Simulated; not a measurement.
# I2Tm2O2, PBE: a self-consistent calculation at fixed positions

Program: an electronic-structure code (development build), plane waves with its own PAW datasets. The cell matches entry 2310429 of the Crystallography Open Database, at 1.014 times its volume per atom.

## Input

Lengths are in Å, energies in eV and positions fractional. Keys for the starting density, mixing and convergence are left out.

```yaml
crystal:
  lattice:
    - [3.90448051, 0.0, 0.0]
    - [0.0, 3.90448051, 0.0]
    - [0.0, 0.0, 9.20722109]
  atoms:
    - { symbol: I, position: [0.0, 0.5, 0.68] }
    - { symbol: I, position: [0.5, 0.0, 0.32] }
    - { symbol: Tm, position: [0.0, 0.5, 0.125], spin: 2, spin_axis: [1.0, 0.0, 0.0] }
    - { symbol: Tm, position: [0.5, 0.0, 0.875], spin: 2, spin_axis: [1.0, 0.0, 0.0] }
    - { symbol: O, position: [0.0, 0.0, 0.0] }
    - { symbol: O, position: [0.5, 0.5, 0.0] }
kpoints:
  mp_grid: { grid: [5, 5, 2], shift: [0.0, 0.0, 0.0] }
magnetization:
  noncollinear: true
  spin_orbit: false
scf:
  occupations: { method: fermi_dirac }
hamiltonian:
  pseudopotentials: { kind: paw }
  xc: pbe
basis:
  ecutwfc: 420
```

## Result

- Free energy: -41993.0437 eV per cell, -6998.8406 eV per atom (its zero depends on the PAW datasets)
- Energy extrapolated to zero smearing: -41992.8373 eV per cell
- Valence electrons: 92
- k-points at the start of the run: 12
- Spin: spinor wavefunctions
- Total spin moment of the cell: about (3.9, 0.0, 0.0) μB

Electrons near each atom are the smooth valence density's integral over a sphere (radii in Å: I 1.40, Tm 1.40, O 0.95). The spheres may overlap, only waves up to 11 Å⁻¹ are summed, and the values aren't ionic charges. The spin moments are the program's own, under a smooth weight round each atom that overlaps its neighbours', so an atom can show some of a neighbour's spin and they needn't add up to the total.

| Atom | Electrons | Spin moment (x, y, z), μB |
|---|---|---|
| I 1 | 15.13 | 0.04, 0.00, 0.00 |
| I 2 | 15.13 | 0.04, 0.00, 0.00 |
| Tm 3 | 20.86 | 1.72, 0.00, 0.00 |
| Tm 4 | 20.86 | 1.72, 0.00, 0.00 |
| O 5 | 5.70 | 0.17, 0.00, 0.00 |
| O 6 | 5.70 | 0.17, 0.00, 0.00 |

Long-wave Fourier components of the smooth valence density, as its integral over the cell times exp(-iG·r), in electrons:

| h k l | d, Å | Re | Im |
|---|---|---|---|
| 0 0 1 | 9.207 | 28.9 | 0.00 |
| 0 0 2 | 4.604 | -6.07 | 0.00 |
| 0 1 1 | 3.595 | 0.00 | 3.12 |
| 0 1 -1 | 3.595 | 0.00 | -3.12 |
| 1 0 1 | 3.595 | 0.00 | -3.12 |
| 1 0 -1 | 3.595 | 0.00 | 3.12 |
| 0 0 3 | 3.069 | 6.65 | 0.00 |
| 0 1 2 | 2.978 | 0.00 | 46.7 |
| 0 1 -2 | 2.978 | 0.00 | -46.7 |
| 1 0 2 | 2.978 | 0.00 | -46.7 |
| 1 0 -2 | 2.978 | 0.00 | 46.7 |
| 1 1 0 | 2.761 | -39.9 | 0.00 |
| 1 -1 0 | 2.761 | -39.9 | 0.00 |
| 1 1 1 | 2.644 | -4.55 | 0.00 |

This state isn't known to be the ground state. An open f shell has many self-consistent states, and a run often ends in a higher one.
